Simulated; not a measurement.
# K2SnMnO6, LDA +U: a self-consistent calculation at fixed positions

Program: an electronic-structure code (development build), plane waves with its own PAW datasets. The cell is a known structure type with other elements put in, at an estimated volume. It was generated, and needn't be a real material.

## Input

Lengths are in Å, energies in eV and positions fractional. Keys for the starting density, mixing and convergence are left out.

```yaml
crystal:
  lattice:
    - [0.0, 5.70149086, 0.0]
    - [5.70149086, 0.0, 0.0]
    - [2.85074543, 2.85074543, -4.14714831]
  atoms:
    - { symbol: K, position: [0.258, 0.758, 0.484] }
    - { symbol: K, position: [0.758, 0.258, 0.484] }
    - { symbol: Sn, position: [0.001, 0.001, 0.998] }
    - { symbol: Mn, position: [0.496, 0.496, 0.008] }
    - { symbol: O, position: [0.767, 0.767, 0.466] }
    - { symbol: O, position: [0.232, 0.232, 0.536] }
    - { symbol: O, position: [0.263, 0.263, 0.956] }
    - { symbol: O, position: [0.263, 0.781, 0.956] }
    - { symbol: O, position: [0.781, 0.781, 0.956] }
    - { symbol: O, position: [0.781, 0.263, 0.956] }
kpoints:
  mp_grid: { grid: [4, 4, 4], shift: [0.0, 0.0, 0.5] }
magnetization:
  spin_polarized: true
scf:
  occupations: { method: fermi_dirac }
hamiltonian:
  pseudopotentials: { kind: paw }
  xc: lda
  hubbard:
    projectors: all-electron-ortho-atomic
    sites: [{ species: Mn, l: d, u_eff: 4.18 }]
basis:
  ecutwfc: 420
```

## Result

- Free energy: -16038.0010 eV per cell, -1603.8001 eV per atom (its zero depends on the PAW datasets)
- Energy extrapolated to zero smearing: -16037.9023 eV per cell
- Valence electrons: 83
- k-points at the start of the run: 32 (the crystal's symmetry wasn't imposed)
- Spin: collinear
- Total spin moment of the cell: about 1.0 μB

Electrons near each atom are the smooth valence density's integral over a sphere (radii in Å: K 1.40, Sn 1.40, Mn 1.40, O 0.95). The spheres may overlap, only waves up to 11 Å⁻¹ are summed, and the values aren't ionic charges. The spin moments are the program's own, from other spheres that don't overlap.

| Atom | Electrons | Spin moment, μB |
|---|---|---|
| K 1 | 7.89 | 0.00 |
| K 2 | 7.89 | 0.00 |
| Sn 3 | 13.57 | -0.01 |
| Mn 4 | 14.15 | 3.68 |
| O 5 | 5.54 | -0.46 |
| O 6 | 5.56 | -0.51 |
| O 7 | 5.56 | -0.47 |
| O 8 | 5.56 | -0.47 |
| O 9 | 5.56 | -0.47 |
| O 10 | 5.56 | -0.47 |

Eigenvalues of the Hubbard occupation matrices (spin up; spin down):

- Mn 4 3d: 0.76 0.86 0.98 0.99 0.99; 0.05 0.05 0.06 0.13 0.16

Long-wave Fourier components of the smooth valence density, as its integral over the cell times exp(-iG·r), in electrons:

| h k l | d, Å | Re | Im |
|---|---|---|---|
| 0 1 0 | 4.699 | 0.67 | -0.52 |
| 1 0 0 | 4.699 | 0.67 | -0.52 |
| 0 1 1 | 4.699 | 0.67 | 0.52 |
| 1 0 1 | 4.699 | 0.67 | 0.52 |
| 0 0 1 | 4.147 | 18.9 | 4.01 |
| 1 1 1 | 4.032 | 19.3 | 0.00 |
| 1 -1 0 | 4.032 | 19.3 | 0.00 |
| 1 1 0 | 2.891 | 19.0 | -0.62 |
| 1 1 2 | 2.891 | 19.0 | 0.62 |
| 1 -1 1 | 2.891 | 19.0 | 0.62 |
| 1 -1 -1 | 2.891 | 19.0 | -0.62 |
| 0 2 1 | 2.851 | 18.7 | 0.00 |
| 2 0 1 | 2.851 | 18.7 | 0.00 |
| 0 1 2 | 2.488 | -3.87 | 1.18 |

This state isn't known to be the ground state.
